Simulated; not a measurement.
# Cs4N2P4, r2SCAN: a self-consistent calculation at fixed positions

Program: an electronic-structure code (development build), plane waves with its own PAW datasets. The cell is a known structure type with other elements put in, at an estimated volume. It was generated, and needn't be a real material.

## Input

Lengths are in Å, energies in eV and positions fractional. Keys for the starting density, mixing and convergence are left out.

```yaml
crystal:
  lattice:
    - [0.0, 0.0, 6.122248]
    - [6.979421, -3.686589, 3.061124]
    - [6.979421, 3.686589, -3.061124]
  atoms:
    - { symbol: Cs, position: [0.3364, 0.0147, 0.6875] }
    - { symbol: Cs, position: [0.6636, 0.9853, 0.3125] }
    - { symbol: Cs, position: [0.1636, 0.6875, 0.0147] }
    - { symbol: Cs, position: [0.8364, 0.3125, 0.9853] }
    - { symbol: "N", position: [0.25, 0.5, 0.5] }
    - { symbol: "N", position: [0.75, 0.5, 0.5] }
    - { symbol: P, position: [0.348, 0.7393, 0.4353] }
    - { symbol: P, position: [0.652, 0.2607, 0.5647] }
    - { symbol: P, position: [0.152, 0.4353, 0.7393] }
    - { symbol: P, position: [0.848, 0.5647, 0.2607] }
kpoints:
  mp_grid: { grid: [4, 3, 3], shift: [0.0, 0.5, 0.5] }
magnetization:
  spin_polarized: false
scf:
  occupations: { method: fermi_dirac }
  lower_state_search: "off"
hamiltonian:
  pseudopotentials: { kind: paw }
  xc: r2scan
total_charge: -1
basis:
  ecutwfc: 500
```

## Result

- Free energy: -26540.0011 eV per cell, -2654.0001 eV per atom (its zero depends on the PAW datasets)
- Energy extrapolated to zero smearing: -26539.9522 eV per cell
- Valence electrons: 67
- k-points at the start of the run: 14
- Spin: not polarised

Electrons near each atom are the smooth valence density's integral over a sphere (radii in Å: Cs 1.40, N 1.02, P 1.39). The spheres may overlap, only waves up to 11 Å⁻¹ are summed, and the values aren't ionic charges.

| Atom | Electrons |
|---|---|
| Cs 1 | 6.72 |
| Cs 2 | 6.72 |
| Cs 3 | 6.72 |
| Cs 4 | 6.72 |
| N 5 | 4.44 |
| N 6 | 4.44 |
| P 7 | 4.21 |
| P 8 | 4.21 |
| P 9 | 4.21 |
| P 10 | 4.21 |

Long-wave Fourier components of the smooth valence density, as its integral over the cell times exp(-iG·r), in electrons:

| h k l | d, Å | Re | Im |
|---|---|---|---|
| 0 1 1 | 6.979 | 8.77 | 0.00 |
| 0 0 1 | 6.520 | -8.94 | 0.00 |
| 0 1 0 | 6.520 | -8.94 | 0.00 |
| 0 1 2 | 3.935 | -15.6 | 0.00 |
| 0 2 1 | 3.935 | -15.6 | 0.00 |
| 1 0 -2 | 3.904 | 6.52 | 0.00 |
| 1 1 1 | 3.904 | 6.52 | 0.00 |
| 1 2 0 | 3.904 | -6.52 | 0.00 |
| 1 -1 -1 | 3.904 | -6.52 | 0.00 |
| 0 1 -1 | 3.687 | -3.84 | 0.00 |
| 0 2 2 | 3.490 | -11.2 | 0.00 |
| 0 0 2 | 3.260 | 7.04 | 0.00 |
| 0 2 0 | 3.260 | 7.04 | 0.00 |
| 1 0 1 | 3.080 | 12.7 | 0.00 |

This state isn't known to be the ground state.
